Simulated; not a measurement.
# HoNaS2, r2SCAN: a self-consistent calculation at fixed positions

Program: an electronic-structure code (development build), plane waves with its own PAW datasets. The cell is a known structure type with other elements put in, at an estimated volume. It was generated, and needn't be a real material.

## Input

Lengths are in Å, energies in eV and positions fractional. Keys for the starting density, mixing and convergence are left out.

```yaml
crystal:
  lattice:
    - [3.92205081, 0.0, 0.0]
    - [-1.96102491, 3.39659849, 0.0]
    - [-1.96102491, 1.13219917, 6.5582042]
  atoms:
    - { symbol: Ho, position: [0.5, 0.5, 0.5] }
    - { symbol: Na, position: [0.0, 0.0, 0.0] }
    - { symbol: S, position: [0.2426, 0.7574, 0.7278] }
    - { symbol: S, position: [0.7574, 0.2426, 0.2722] }
kpoints:
  mp_grid: { grid: [5, 5, 3], shift: [0.5, 0.5, 0.0] }
magnetization:
  spin_polarized: false
scf:
  occupations: { method: fermi_dirac }
  lower_state_search: standard
hamiltonian:
  pseudopotentials: { kind: paw }
  xc: r2scan
basis:
  ecutwfc: 500
```

## Result

- Free energy: -14636.1020 eV per cell, -3659.0255 eV per atom (its zero depends on the PAW datasets)
- Energy extrapolated to zero smearing: -14635.9313 eV per cell
- Valence electrons: 42
- k-points at the start of the run: 24
- Spin: not polarised

Electrons near each atom are the smooth valence density's integral over a sphere (radii in Å: Ho 1.40, Na 1.40, S 1.32). The spheres may overlap, only waves up to 11 Å⁻¹ are summed, and the values aren't ionic charges.

| Atom | Electrons |
|---|---|
| Ho 1 | 18.88 |
| Na 2 | 8.27 |
| S 3 | 5.43 |
| S 4 | 5.43 |

Long-wave Fourier components of the smooth valence density, as its integral over the cell times exp(-iG·r), in electrons:

| h k l | d, Å | Re | Im |
|---|---|---|---|
| 0 0 1 | 6.558 | -11.9 | 0.00 |
| 0 1 0 | 3.347 | -7.18 | 0.00 |
| 1 -1 -1 | 3.347 | -7.17 | 0.00 |
| 1 0 0 | 3.347 | -7.18 | 0.00 |
| 0 0 2 | 3.279 | 15.2 | 0.00 |
| 0 1 1 | 3.211 | 14.9 | 0.00 |
| 1 0 -1 | 3.211 | 14.9 | 0.00 |
| 1 -1 0 | 3.211 | 14.9 | 0.00 |
| 0 1 -1 | 2.795 | 23.9 | 0.00 |
| 1 -1 -2 | 2.795 | 23.9 | 0.00 |
| 1 0 1 | 2.795 | 23.9 | 0.00 |
| 0 1 2 | 2.571 | -4.86 | 0.00 |
| 1 0 -2 | 2.571 | -4.86 | 0.00 |
| 1 -1 1 | 2.571 | -4.86 | 0.00 |

This state isn't known to be the ground state.
